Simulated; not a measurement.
# LuAl8Fe4, r2SCAN: a self-consistent calculation at fixed positions

Program: an electronic-structure code (development build), plane waves with its own PAW datasets. The cell is disordered. It was generated, and needn't be a real material.

## Input

Lengths are in Å, energies in eV and positions fractional. Keys for the starting density, mixing and convergence are left out.

```yaml
crystal:
  lattice:
    - [5.491376, 0.055498, 0.512924]
    - [-0.388874, 5.823263, 0.754171]
    - [-1.203719, 0.121527, 6.008826]
  atoms:
    - { symbol: Lu, position: [0.375391, 0.512109, 0.035644] }
    - { symbol: Al, position: [0.64079, 0.920735, 0.997284] }
    - { symbol: Al, position: [0.756286, 0.469479, 0.357425] }
    - { symbol: Al, position: [0.234518, 0.831487, 0.6275] }
    - { symbol: Al, position: [0.464785, 0.513049, 0.589604] }
    - { symbol: Al, position: [0.008218, 0.129367, 0.401461] }
    - { symbol: Al, position: [0.024379, 0.108448, 0.021383] }
    - { symbol: Al, position: [0.337823, 0.156361, 0.788987] }
    - { symbol: Al, position: [0.724677, 0.18209, 0.674078] }
    - { symbol: Fe, position: [0.544215, 0.081234, 0.320543] }
    - { symbol: Fe, position: [0.053678, 0.452778, 0.65913] }
    - { symbol: Fe, position: [0.871982, 0.502063, 0.993635] }
    - { symbol: Fe, position: [0.791752, 0.793257, 0.627831] }
kpoints:
  mp_grid: { grid: [4, 3, 3], shift: [0.0, 0.5, 0.0] }
magnetization:
  spin_polarized: false
scf:
  occupations: { method: methfessel_paxton, width: 0.0393 }
  lower_state_search: "off"
hamiltonian:
  pseudopotentials: { kind: paw }
  xc: r2scan
basis:
  ecutwfc: 500
```

## Result

- Free energy: -37000.3600 eV per cell, -2846.1815 eV per atom (its zero depends on the PAW datasets)
- Energy extrapolated to zero smearing: -37000.3595 eV per cell
- Valence electrons: 113
- k-points at the start of the run: 19
- Spin: not polarised

Electrons near each atom are the smooth valence density's integral over a sphere (radii in Å: Lu 1.40, Al 1.40, Fe 1.40). The spheres may overlap, only waves up to 11 Å⁻¹ are summed, and the values aren't ionic charges.

| Atom | Electrons |
|---|---|
| Lu 1 | 23.11 |
| Al 2 | 2.52 |
| Al 3 | 2.78 |
| Al 4 | 2.59 |
| Al 5 | 2.77 |
| Al 6 | 2.54 |
| Al 7 | 2.49 |
| Al 8 | 2.94 |
| Al 9 | 3.05 |
| Fe 10 | 15.64 |
| Fe 11 | 16.34 |
| Fe 12 | 15.76 |
| Fe 13 | 15.91 |

Long-wave Fourier components of the smooth valence density, as its integral over the cell times exp(-iG·r), in electrons:

| h k l | d, Å | Re | Im |
|---|---|---|---|
| 0 0 1 | 6.023 | 9.52 | 8.66 |
| 0 1 0 | 5.808 | -30.4 | 0.75 |
| 1 0 0 | 5.483 | -2.37 | 8.97 |
| 0 1 1 | 4.547 | -42.6 | -15.9 |
| 1 0 -1 | 4.269 | -4.55 | -38.0 |
| 1 -1 0 | 4.044 | -5.44 | 10.7 |
| 1 1 0 | 3.933 | -25.1 | 17.8 |
| 0 1 -1 | 3.891 | -19.3 | 11.0 |
| 1 0 1 | 3.869 | -11.7 | 13.6 |
| 1 -1 -1 | 3.679 | 11.1 | -4.38 |
| 1 1 1 | 3.345 | 24.7 | -18.0 |
| 1 1 -1 | 3.243 | 15.3 | 8.19 |
| 1 -1 1 | 3.108 | 0.53 | 9.94 |
| 0 0 2 | 3.011 | 15.0 | -19.9 |

This state isn't known to be the ground state.
